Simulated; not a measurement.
# Zr4Ga2S2, PBE: a self-consistent calculation at fixed positions

Program: an electronic-structure code (development build), plane waves with its own PAW datasets. The cell is a known structure type with other elements put in, at an estimated volume. It was generated, and needn't be a real material.

## Input

Lengths are in Å, energies in eV and positions fractional. Keys for the starting density, mixing and convergence are left out.

```yaml
crystal:
  lattice:
    - [1.800724, 3.118942, 0.0]
    - [-1.800724, 3.118942, 0.0]
    - [0.0, 0.0, 12.842616]
  atoms:
    - { symbol: Zr, position: [0.33333, 0.33334, 0.099] }
    - { symbol: Zr, position: [0.66666, 0.66667, 0.599] }
    - { symbol: Zr, position: [0.33333, 0.33334, 0.401] }
    - { symbol: Zr, position: [0.66667, 0.66667, 0.901] }
    - { symbol: Ga, position: [0.0, 0.0, 0.0] }
    - { symbol: Ga, position: [0.0, 0.0, 0.5] }
    - { symbol: S, position: [0.66667, 0.66666, 0.25] }
    - { symbol: S, position: [0.33334, 0.33333, 0.75] }
kpoints:
  mp_grid: { grid: [6, 6, 2], shift: [0.0, 0.0, 0.5] }
magnetization:
  spin_polarized: false
scf:
  occupations: { method: fermi_dirac, width: 0.1166 }
  lower_state_search: "off"
hamiltonian:
  pseudopotentials: { kind: paw }
  xc: pbe
basis:
  ecutwfc: 420
```

## Result

- Free energy: -26109.0002 eV per cell, -3263.6250 eV per atom (its zero depends on the PAW datasets)
- Energy extrapolated to zero smearing: -26108.9053 eV per cell
- Valence electrons: 86
- k-points at the start of the run: 7
- Spin: not polarised

Electrons near each atom are the smooth valence density's integral over a sphere (radii in Å: Zr 1.40, Ga 1.40, S 1.32). The spheres may overlap, only waves up to 11 Å⁻¹ are summed, and the values aren't ionic charges.

| Atom | Electrons |
|---|---|
| Zr 1 | 10.27 |
| Zr 2 | 10.27 |
| Zr 3 | 10.27 |
| Zr 4 | 10.27 |
| Ga 5 | 13.27 |
| Ga 6 | 13.27 |
| S 7 | 5.34 |
| S 8 | 5.34 |

Long-wave Fourier components of the smooth valence density, as its integral over the cell times exp(-iG·r), in electrons:

| h k l | d, Å | Re | Im |
|---|---|---|---|
| 0 0 2 | 6.421 | 26.8 | 0.00 |
| 0 0 4 | 3.211 | 4.94 | 0.00 |
| 0 1 0 | 3.119 | 3.60 | 0.00 |
| 1 0 0 | 3.119 | 3.60 | 0.00 |
| 1 1 0 | 3.119 | 3.60 | 0.00 |
| 0 1 1 | 3.031 | -7.40 | 0.00 |
| 0 1 -1 | 3.031 | 7.40 | 0.00 |
| 1 0 1 | 3.031 | -7.40 | 0.00 |
| 1 0 -1 | 3.031 | 7.40 | 0.00 |
| 1 1 1 | 3.031 | 7.40 | 0.00 |
| 1 1 -1 | 3.031 | -7.40 | 0.00 |
| 0 1 2 | 2.805 | 16.3 | 0.00 |
| 0 1 -2 | 2.805 | 16.3 | 0.00 |
| 1 0 2 | 2.805 | 16.3 | 0.00 |

This state isn't known to be the ground state.
